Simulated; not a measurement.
# Y2O8Ta2, LDA with spin-orbit coupling: a self-consistent calculation at fixed positions

Program: an electronic-structure code (development build), plane waves with its own PAW datasets. The cell matches entry 1535553 of the Crystallography Open Database, at 1.018 times its volume per atom.

## Input

Lengths are in Å, energies in eV and positions fractional. Keys for the starting density, mixing and convergence are left out.

```yaml
crystal:
  lattice:
    - [5.329656, 0.0, 0.0]
    - [0.0, 5.48357, 0.0]
    - [-0.577581, 0.0, 5.108995]
  atoms:
    - { symbol: "Y", position: [0.25, 0.7658, 0.0] }
    - { symbol: "Y", position: [0.75, 0.2342, 0.0] }
    - { symbol: O, position: [0.489, 0.434, 0.268] }
    - { symbol: O, position: [0.011, 0.434, 0.732] }
    - { symbol: O, position: [0.511, 0.566, 0.732] }
    - { symbol: O, position: [0.989, 0.566, 0.268] }
    - { symbol: Ta, position: [0.25, 0.3056, 0.5] }
    - { symbol: Ta, position: [0.75, 0.6944, 0.5] }
    - { symbol: O, position: [0.102, 0.084, 0.252] }
    - { symbol: O, position: [0.398, 0.084, 0.748] }
    - { symbol: O, position: [0.898, 0.916, 0.748] }
    - { symbol: O, position: [0.602, 0.916, 0.252] }
kpoints:
  mp_grid: { grid: [4, 4, 4], shift: [0.0, 0.5, 0.5] }
magnetization:
  noncollinear: true
  spin_orbit: true
scf:
  occupations: { method: cold, width: 0.1203 }
hamiltonian:
  pseudopotentials: { kind: paw_fr }
  xc: lda
basis:
  ecutwfc: 420
```

## Result

- Free energy: -31363.2013 eV per cell, -2613.6001 eV per atom (its zero depends on the PAW datasets)
- Energy extrapolated to zero smearing: -31363.2013 eV per cell
- Valence electrons: 96
- k-points at the start of the run: 16
- Spin: spinor wavefunctions, with every site's spin moment under 0.01 μB

Electrons near each atom are the smooth valence density's integral over a sphere (radii in Å: Y 1.40, O 0.95, Ta 1.40). The spheres may overlap, only waves up to 11 Å⁻¹ are summed, and the values aren't ionic charges.

| Atom | Electrons |
|---|---|
| Y 1 | 8.92 |
| Y 2 | 8.92 |
| O 3 | 5.75 |
| O 4 | 5.75 |
| O 5 | 5.75 |
| O 6 | 5.75 |
| Ta 7 | 12.03 |
| Ta 8 | 12.03 |
| O 9 | 5.75 |
| O 10 | 5.75 |
| O 11 | 5.75 |
| O 12 | 5.75 |

Long-wave Fourier components of the smooth valence density, as its integral over the cell times exp(-iG·r), in electrons:

| h k l | d, Å | Re | Im |
|---|---|---|---|
| 0 1 0 | 5.484 | -6.29 | 0.00 |
| 0 0 1 | 5.109 | -6.10 | 0.00 |
| 1 1 0 | 3.809 | -8.81 | 0.00 |
| 1 -1 0 | 3.809 | 8.81 | 0.00 |
| 0 1 1 | 3.738 | 8.53 | 0.00 |
| 0 1 -1 | 3.738 | 8.53 | 0.00 |
| 1 1 -1 | 3.179 | 24.2 | 0.00 |
| 1 -1 -1 | 3.179 | -24.2 | 0.00 |
| 1 1 1 | 2.942 | 22.1 | 0.00 |
| 1 -1 1 | 2.942 | -22.1 | 0.00 |
| 0 2 0 | 2.742 | 1.63 | 0.00 |
| 2 0 0 | 2.648 | 0.94 | 0.00 |
| 0 0 2 | 2.554 | -12.5 | 0.00 |
| 2 0 -1 | 2.467 | 12.8 | 0.00 |

This state isn't known to be the ground state.
